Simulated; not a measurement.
# Cu2ZnSnS4, r2SCAN: a self-consistent calculation at fixed positions

Program: an electronic-structure code (development build), plane waves with its own PAW datasets. The cell matches entry 4328658 of the Crystallography Open Database, at 1.047 times its volume per atom.

## Input

Lengths are in Å, energies in eV and positions fractional. Keys for the starting density, mixing and convergence are left out.

```yaml
crystal:
  lattice:
    - [0.0, 5.518656, 0.0]
    - [5.518656, 0.0, 0.0]
    - [2.759328, 2.759328, -5.50911]
  atoms:
    - { symbol: Cu, position: [0.0, 0.0, 0.0] }
    - { symbol: Cu, position: [0.75, 0.25, 0.5] }
    - { symbol: Zn, position: [0.25, 0.75, 0.5] }
    - { symbol: Sn, position: [0.5, 0.5, 0.0] }
    - { symbol: S, position: [0.37161, 0.88441, 0.74358] }
    - { symbol: S, position: [0.11559, 0.11519, 0.25642] }
    - { symbol: S, position: [0.88481, 0.37201, 0.74358] }
    - { symbol: S, position: [0.62799, 0.62839, 0.25642] }
kpoints:
  mp_grid: { grid: [4, 4, 3], shift: [0.0, 0.0, 0.0] }
magnetization:
  spin_polarized: false
scf:
  occupations: { method: tetrahedron }
  lower_state_search: "off"
hamiltonian:
  pseudopotentials: { kind: paw }
  xc: r2scan
basis:
  ecutwfc: 500
```

## Result

- Free energy: -26254.5016 eV per cell, -3281.8127 eV per atom (its zero depends on the PAW datasets)
- Valence electrons: 88
- k-points at the start of the run: 26
- Spin: not polarised

Electrons near each atom are the smooth valence density's integral over a sphere (radii in Å: Cu 1.40, Zn 1.40, Sn 1.40, S 1.32). The spheres may overlap, only waves up to 11 Å⁻¹ are summed, and the values aren't ionic charges.

| Atom | Electrons |
|---|---|
| Cu 1 | 18.56 |
| Cu 2 | 18.56 |
| Zn 3 | 11.35 |
| Sn 4 | 12.27 |
| S 5 | 5.42 |
| S 6 | 5.42 |
| S 7 | 5.42 |
| S 8 | 5.42 |

Long-wave Fourier components of the smooth valence density, as its integral over the cell times exp(-iG·r), in electrons:

| h k l | d, Å | Re | Im |
|---|---|---|---|
| 0 0 1 | 5.509 | 0.15 | 0.00 |
| 0 1 0 | 4.934 | 6.60 | -6.79 |
| 0 1 1 | 4.934 | 6.60 | 6.79 |
| 1 0 0 | 4.934 | 6.60 | 6.79 |
| 1 0 1 | 4.934 | 6.60 | -6.79 |
| 1 1 1 | 3.902 | 0.20 | 0.00 |
| 1 -1 0 | 3.902 | 0.20 | 0.00 |
| 1 1 0 | 3.184 | 47.1 | -11.6 |
| 1 1 2 | 3.184 | 47.1 | 11.6 |
| 1 -1 1 | 3.184 | 47.1 | -11.6 |
| 1 -1 -1 | 3.184 | 47.1 | 11.6 |
| 0 1 2 | 3.058 | 6.28 | -6.27 |
| 0 1 -1 | 3.058 | 6.28 | 6.27 |
| 1 0 2 | 3.058 | 6.28 | 6.27 |

This state isn't known to be the ground state.
